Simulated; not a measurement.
# Br4Be2, PBE: a self-consistent calculation at fixed positions

Program: an electronic-structure code (development build), plane waves with its own PAW datasets. The cell is a crystal's, with a point defect. It was generated, and needn't be a real material.

## Input

Lengths are in Å, energies in eV and positions fractional. Keys for the starting density, mixing and convergence are left out.

```yaml
crystal:
  lattice:
    - [0.035373, 0.00274, 5.539936]
    - [5.380686, 0.073076, 0.035539]
    - [2.740923, 5.419112, -2.749627]
  atoms:
    - { symbol: Br, position: [0.113185, 0.107199, 0.21926] }
    - { symbol: Be, position: [0.90899, 0.911887, 0.82199] }
    - { symbol: Br, position: [0.387863, 0.33157, 0.797357] }
    - { symbol: Br, position: [0.599937, 0.626554, 0.250907] }
    - { symbol: Be, position: [0.241499, 0.974341, 0.04801] }
    - { symbol: Br, position: [0.774765, 0.972493, 0.010518] }
kpoints:
  mp_grid: { grid: [4, 4, 4], shift: [0.5, 0.5, 0.5] }
magnetization:
  spin_polarized: true
scf:
  occupations: { method: cold, width: 0.0235 }
hamiltonian:
  pseudopotentials: { kind: paw }
  xc: pbe
total_charge: -1
basis:
  ecutwfc: 420
```

## Result

- Free energy: -11307.3467 eV per cell, -1884.5578 eV per atom (its zero depends on the PAW datasets)
- Energy extrapolated to zero smearing: -11307.3467 eV per cell
- Valence electrons: 33
- k-points at the start of the run: 32
- Spin: collinear
- Total spin moment of the cell: about 1.0 μB

Electrons near each atom are the smooth valence density's integral over a sphere (radii in Å: Br 1.40, Be 1.31). The spheres may overlap, only waves up to 11 Å⁻¹ are summed, and the values aren't ionic charges. The spin moments are the program's own, from other spheres that don't overlap.

| Atom | Electrons | Spin moment, μB |
|---|---|---|
| Br 1 | 6.59 | 0.01 |
| Be 2 | 2.34 | 0.13 |
| Br 3 | 6.29 | 0.05 |
| Br 4 | 6.28 | 0.04 |
| Be 5 | 2.58 | 0.01 |
| Br 6 | 6.94 | 0.04 |

Long-wave Fourier components of the smooth valence density, as its integral over the cell times exp(-iG·r), in electrons:

| h k l | d, Å | Re | Im |
|---|---|---|---|
| 0 0 1 | 5.383 | 9.61 | -4.86 |
| 1 0 0 | 4.927 | -2.22 | 0.56 |
| 1 0 -1 | 4.924 | -1.22 | 4.78 |
| 0 1 1 | 4.863 | 10.7 | -2.84 |
| 0 1 0 | 4.762 | 4.87 | -2.14 |
| 1 1 0 | 3.884 | 1.19 | -0.11 |
| 1 -1 -1 | 3.834 | 1.76 | 6.08 |
| 1 1 1 | 3.179 | -9.30 | 1.81 |
| 1 -1 -2 | 3.150 | -8.25 | 1.75 |
| 1 1 -1 | 3.121 | 9.68 | 4.36 |
| 1 -1 0 | 3.096 | 10.6 | 1.47 |
| 0 1 2 | 3.022 | 4.62 | 0.36 |
| 1 0 1 | 3.013 | 2.02 | 0.04 |
| 1 0 -2 | 3.011 | 2.32 | 5.56 |

This state isn't known to be the ground state.
